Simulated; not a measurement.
# S6La6B2C2, r2SCAN: a self-consistent calculation at fixed positions

Program: an electronic-structure code (development build), plane waves with its own PAW datasets. The cell is a known structure type with other elements put in, at an estimated volume, with no exact symmetry. It was generated, and needn't be a real material.

## Input

Lengths are in Å, energies in eV and positions fractional. Keys for the starting density, mixing and convergence are left out.

```yaml
crystal:
  lattice:
    - [7.71144284, 0.06338608, 0.02367339]
    - [0.02999669, 3.98065729, 0.00644009]
    - [-1.96675845, 0.00202656, 10.58961504]
  atoms:
    - { symbol: S, position: [0.653548, 0.683835, 0.616878] }
    - { symbol: S, position: [0.326943, 0.198183, 0.409085] }
    - { symbol: La, position: [0.278255, 0.717795, 0.586662] }
    - { symbol: La, position: [0.698144, 0.212322, 0.398157] }
    - { symbol: S, position: [0.097925, 0.232354, 0.129347] }
    - { symbol: S, position: [0.909979, 0.780865, 0.892794] }
    - { symbol: La, position: [0.597647, 0.294297, 0.781209] }
    - { symbol: La, position: [0.399235, 0.77557, 0.180828] }
    - { symbol: S, position: [0.022926, 0.277427, 0.62585] }
    - { symbol: S, position: [0.947277, 0.811508, 0.368751] }
    - { symbol: La, position: [0.20995, 0.231386, 0.905425] }
    - { symbol: La, position: [0.781367, 0.749003, 0.115835] }
    - { symbol: B, position: [0.538376, 0.246045, 0.026356] }
    - { symbol: B, position: [0.465581, 0.740772, 0.955347] }
    - { symbol: C, position: [0.392927, 0.743467, 0.828371] }
    - { symbol: C, position: [0.597186, 0.272392, 0.182983] }
kpoints:
  mp_grid: { grid: [3, 5, 2], shift: [0.0, 0.0, 0.5] }
magnetization:
  spin_polarized: false
scf:
  occupations: { method: gaussian, width: 0.0159 }
  lower_state_search: "off"
hamiltonian:
  pseudopotentials: { kind: paw }
  xc: r2scan
basis:
  ecutwfc: 500
```

## Result

- Free energy: -43857.4014 eV per cell, -2741.0876 eV per atom (its zero depends on the PAW datasets)
- Energy extrapolated to zero smearing: -43857.4008 eV per cell
- Valence electrons: 116
- k-points at the start of the run: 15
- Spin: not polarised

Electrons near each atom are the smooth valence density's integral over a sphere (radii in Å: S 1.32, La 1.40, B 1.15, C 1.06). The spheres may overlap, only waves up to 11 Å⁻¹ are summed, and the values aren't ionic charges.

| Atom | Electrons |
|---|---|
| S 1 | 5.52 |
| S 2 | 5.37 |
| La 3 | 8.27 |
| La 4 | 8.38 |
| S 5 | 5.37 |
| S 6 | 5.34 |
| La 7 | 8.38 |
| La 8 | 8.36 |
| S 9 | 5.29 |
| S 10 | 5.40 |
| La 11 | 8.31 |
| La 12 | 8.33 |
| B 13 | 2.94 |
| B 14 | 3.50 |
| C 15 | 4.14 |
| C 16 | 3.98 |

Long-wave Fourier components of the smooth valence density, as its integral over the cell times exp(-iG·r), in electrons:

| h k l | d, Å | Re | Im |
|---|---|---|---|
| 0 0 1 | 10.596 | 5.70 | -0.86 |
| 1 0 0 | 7.585 | -12.6 | -0.04 |
| 1 0 -1 | 6.770 | -8.56 | -0.31 |
| 1 0 1 | 5.702 | 4.58 | -1.59 |
| 0 0 2 | 5.298 | 0.22 | -2.59 |
| 1 0 -2 | 4.763 | 7.21 | -6.04 |
| 1 0 2 | 4.018 | 6.16 | -3.13 |
| 0 1 0 | 3.980 | 1.19 | -0.17 |
| 2 0 -1 | 3.794 | -0.59 | -0.41 |
| 2 0 0 | 3.793 | -5.09 | -1.25 |
| 0 1 1 | 3.730 | 1.25 | -4.34 |
| 0 1 -1 | 3.722 | 0.10 | 7.63 |
| 1 1 0 | 3.548 | 1.69 | -1.38 |
| 0 0 3 | 3.532 | -9.05 | -0.23 |

This state isn't known to be the ground state.
